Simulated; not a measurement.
# H2Cu2Ni2, a composed functional: a self-consistent calculation at fixed positions

Program: an electronic-structure code (development build), plane waves with its own PAW datasets. The cell is a known structure type with other elements put in, at an estimated volume. It was generated, and needn't be a real material.

## Input

Lengths are in Å, energies in eV and positions fractional. Keys for the starting density, mixing and convergence are left out.

```yaml
crystal:
  lattice:
    - [3.190512, 0.0, 0.0]
    - [1.595256, -4.886212, 0.0]
    - [0.0, 0.0, -3.85003]
  atoms:
    - { symbol: H, position: [0.2152, 0.5696, 0.75] }
    - { symbol: H, position: [0.7848, 0.4304, 0.25] }
    - { symbol: Cu, position: [0.571, 0.858, 0.75], spin: 1.0 }
    - { symbol: Cu, position: [0.429, 0.142, 0.25], spin: -1.0 }
    - { symbol: Ni, position: [0.86, 0.28, 0.75], spin: 2.0 }
    - { symbol: Ni, position: [0.14, 0.72, 0.25], spin: -2.0 }
kpoints:
  mp_grid: { grid: [6, 4, 5], shift: [0, 0, 0] }
magnetization:
  spin_polarized: true
scf:
  occupations: { method: methfessel_paxton, width: 0.0992 }
hamiltonian:
  pseudopotentials: { kind: paw }
  xc: { exchange: pbe, correlation: pbe, exx: { coeff: 0.168 } }
basis:
  ecutwfc: 420
```

## Result

- Free energy: -24955.8352 eV per cell, -4159.3059 eV per atom (its zero depends on the PAW datasets)
- Energy extrapolated to zero smearing: -24955.8353 eV per cell
- Valence electrons: 76
- k-points at the start of the run: 42
- Spin: collinear
- Total spin moment of the cell: about 0.0 μB

Electrons near each atom are the smooth valence density's integral over a sphere (radii in Å: H 0.66, Cu 1.40, Ni 1.38). The spheres may overlap, only waves up to 11 Å⁻¹ are summed, and the values aren't ionic charges. The spin moments are the program's own, from other spheres that don't overlap.

| Atom | Electrons | Spin moment, μB |
|---|---|---|
| H 1 | 0.56 | 0.01 |
| H 2 | 0.56 | 0.00 |
| Cu 3 | 18.70 | 0.01 |
| Cu 4 | 18.70 | 0.00 |
| Ni 5 | 17.38 | 0.91 |
| Ni 6 | 17.38 | -0.90 |

Long-wave Fourier components of the smooth valence density, as its integral over the cell times exp(-iG·r), in electrons:

| h k l | d, Å | Re | Im |
|---|---|---|---|
| 0 1 0 | 4.886 | 14.0 | 0.00 |
| 1 0 0 | 3.033 | -8.80 | 0.00 |
| 1 1 0 | 3.033 | -8.80 | 0.00 |
| 0 1 1 | 3.024 | 3.51 | 0.00 |
| 0 1 -1 | 3.024 | -3.52 | 0.00 |
| 0 2 0 | 2.443 | -27.2 | 0.00 |
| 1 0 1 | 2.382 | -28.5 | 0.00 |
| 1 0 -1 | 2.382 | 28.5 | 0.00 |
| 1 1 1 | 2.382 | 28.5 | 0.00 |
| 1 1 -1 | 2.382 | -28.5 | 0.00 |
| 1 2 0 | 2.279 | -26.6 | 0.00 |
| 1 -1 0 | 2.279 | -26.6 | 0.00 |
| 0 2 1 | 2.063 | -30.1 | -0.01 |
| 0 2 -1 | 2.063 | 30.1 | -0.01 |

This state isn't known to be the ground state.
